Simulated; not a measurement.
# CH3F, r2SCAN: a self-consistent calculation at fixed positions

Program: an electronic-structure code (development build), plane waves with its own PAW datasets. The system is an isolated atom, molecule or cluster in a periodic box.

## Input

Lengths are in Å, energies in eV and positions fractional. Keys for the starting density, mixing and convergence are left out.

```yaml
crystal:
  lattice:
    - [9.94035, 0.0, 0.0]
    - [0.0, 9.658228, 0.0]
    - [0.0, 0.0, 10.122596]
  atoms:
    - { symbol: C, position: [0.491096448, 0.502528133, 0.523019467] }
    - { symbol: H, position: [0.587872669, 0.56435604, 0.516050114] }
    - { symbol: F, position: [0.466804409, 0.450542723, 0.404707449] }
    - { symbol: H, position: [0.491766824, 0.424165799, 0.595292551] }
    - { symbol: H, position: [0.412127331, 0.575834201, 0.539705439] }
kpoints:
  mp_grid: { grid: [1, 1, 1], shift: [0.0, 0.0, 0.0] }
magnetization:
  spin_polarized: false
scf:
  occupations: { method: fixed }
  lower_state_search: "off"
hamiltonian:
  pseudopotentials: { kind: paw }
  xc: r2scan
basis:
  ecutwfc: 500
```

## Result

- Free energy: -1109.0163 eV per cell, -221.8033 eV per atom (its zero depends on the PAW datasets)
- Valence electrons: 14
- k-points at the start of the run: 1
- Spin: not polarised

Electrons near each atom are the smooth valence density's integral over a sphere (radii in Å: C 1.06, H 0.66, F 0.96). The spheres may overlap, only waves up to 11 Å⁻¹ are summed, and the values aren't ionic charges.

| Atom | Electrons |
|---|---|
| C 1 | 5.08 |
| H 2 | 0.84 |
| F 3 | 6.92 |
| H 4 | 0.94 |
| H 5 | 0.92 |

Long-wave Fourier components of the smooth valence density, as its integral over the cell times exp(-iG·r), in electrons:

| h k l | d, Å | Re | Im |
|---|---|---|---|
| 0 0 1 | 10.123 | -12.1 | -2.57 |
| 1 0 0 | 9.940 | -13.1 | -1.70 |
| 0 1 0 | 9.658 | -12.9 | -1.71 |
| 1 0 1 | 7.092 | 10.6 | 3.87 |
| 1 0 -1 | 7.092 | 11.9 | -1.10 |
| 0 1 1 | 6.988 | 9.97 | 3.66 |
| 0 1 -1 | 6.988 | 12.2 | -1.15 |
| 1 1 0 | 6.927 | 11.6 | 3.29 |
| 1 -1 0 | 6.927 | 12.5 | -0.17 |
| 1 1 1 | 5.717 | -8.33 | -4.62 |
| 1 1 -1 | 5.717 | -11.7 | -0.49 |
| 1 -1 1 | 5.717 | -11.1 | -2.57 |
| 1 -1 -1 | 5.717 | -10.3 | 2.61 |
| 0 0 2 | 5.061 | 7.26 | 3.73 |

This state isn't known to be the ground state.
